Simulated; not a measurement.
# Na4Mg2C4O12, r2SCAN: a self-consistent calculation at fixed positions

Program: an electronic-structure code (development build), plane waves with its own PAW datasets. The cell is disordered. It was generated, and needn't be a real material.

## Input

Lengths are in Å, energies in eV and positions fractional. Keys for the starting density, mixing and convergence are left out.

```yaml
crystal:
  lattice:
    - [8.64665, 0.555482, -0.034713]
    - [0.431661, 8.18587, 0.244992]
    - [-0.206011, -0.007091, 3.739932]
  atoms:
    - { symbol: Na, position: [0.779323, 0.88428, 0.949017] }
    - { symbol: Na, position: [0.448568, 0.037501, 0.535794] }
    - { symbol: Na, position: [0.07818, 0.988888, 0.592504] }
    - { symbol: Na, position: [0.971351, 0.299482, 0.079027] }
    - { symbol: Mg, position: [0.542963, 0.351105, 0.230881] }
    - { symbol: Mg, position: [0.834481, 0.595834, 0.4694] }
    - { symbol: C, position: [0.755342, 0.110922, 0.408833] }
    - { symbol: C, position: [0.040216, 0.730897, 0.238347] }
    - { symbol: C, position: [0.24226, 0.266451, 0.744992] }
    - { symbol: C, position: [0.707176, 0.389071, 0.750731] }
    - { symbol: O, position: [0.421738, 0.842347, 0.042312] }
    - { symbol: O, position: [0.207702, 0.601991, 0.489841] }
    - { symbol: O, position: [0.218485, 0.833873, 0.119836] }
    - { symbol: O, position: [0.588399, 0.712802, 0.672718] }
    - { symbol: O, position: [0.513194, 0.518015, 0.716849] }
    - { symbol: O, position: [0.049698, 0.696478, 0.745242] }
    - { symbol: O, position: [0.366474, 0.641811, 0.945191] }
    - { symbol: O, position: [0.662543, 0.17385, 0.831689] }
    - { symbol: O, position: [0.218836, 0.108468, 0.104107] }
    - { symbol: O, position: [0.080029, 0.450503, 0.586598] }
    - { symbol: O, position: [0.184153, 0.554048, 0.021824] }
    - { symbol: O, position: [0.309921, 0.779354, 0.561079] }
kpoints:
  mp_grid: { grid: [2, 3, 5], shift: [0.5, 0.0, 0.5] }
magnetization:
  spin_polarized: false
scf:
  occupations: { method: fermi_dirac }
  lower_state_search: "off"
hamiltonian:
  pseudopotentials: { kind: paw }
  xc: r2scan
basis:
  ecutwfc: 500
```

## Result

- Free energy: -17579.8761 eV per cell, -799.0853 eV per atom (its zero depends on the PAW datasets)
- Energy extrapolated to zero smearing: -17579.7038 eV per cell
- Valence electrons: 144
- k-points at the start of the run: 15
- Spin: not polarised

Electrons near each atom are the smooth valence density's integral over a sphere (radii in Å: Na 1.40, Mg 1.40, C 1.06, O 0.95). The spheres may overlap, only waves up to 11 Å⁻¹ are summed, and the values aren't ionic charges.

| Atom | Electrons |
|---|---|
| Na 1 | 8.31 |
| Na 2 | 8.30 |
| Na 3 | 8.34 |
| Na 4 | 8.32 |
| Mg 5 | 8.79 |
| Mg 6 | 8.83 |
| C 7 | 3.19 |
| C 8 | 3.30 |
| C 9 | 3.03 |
| C 10 | 3.34 |
| O 11 | 5.34 |
| O 12 | 5.37 |
| O 13 | 5.40 |
| O 14 | 5.35 |
| O 15 | 5.43 |
| O 16 | 5.52 |
| O 17 | 5.30 |
| O 18 | 5.48 |
| O 19 | 5.41 |
| O 20 | 5.46 |
| O 21 | 5.35 |
| O 22 | 5.33 |

Long-wave Fourier components of the smooth valence density, as the integral over the cell of the density times exp(-iG·r), in electrons:

| h k l | d, Å | Re | Im |
|---|---|---|---|
| 1 0 0 | 8.589 | -0.14 | -14.3 |
| 0 1 0 | 8.141 | -7.30 | 15.6 |
| 1 1 0 | 6.291 | 10.1 | 0.63 |
| 1 -1 0 | 5.588 | -17.3 | -3.73 |
| 2 0 0 | 4.294 | 0.39 | -11.6 |
| 0 2 0 | 4.071 | -1.40 | -5.03 |
| 2 1 0 | 3.998 | -17.5 | -4.14 |
| 1 2 0 | 3.859 | -4.62 | -4.28 |
| 0 0 1 | 3.737 | -1.95 | 12.0 |
| 2 -1 0 | 3.626 | 2.85 | 14.1 |
| 1 -2 0 | 3.521 | 7.27 | -0.83 |
| 1 0 -1 | 3.508 | 2.23 | 2.33 |
| 0 1 1 | 3.439 | -5.46 | -5.83 |
| 0 1 -1 | 3.356 | 13.0 | -3.22 |

This state isn't known to be the ground state.
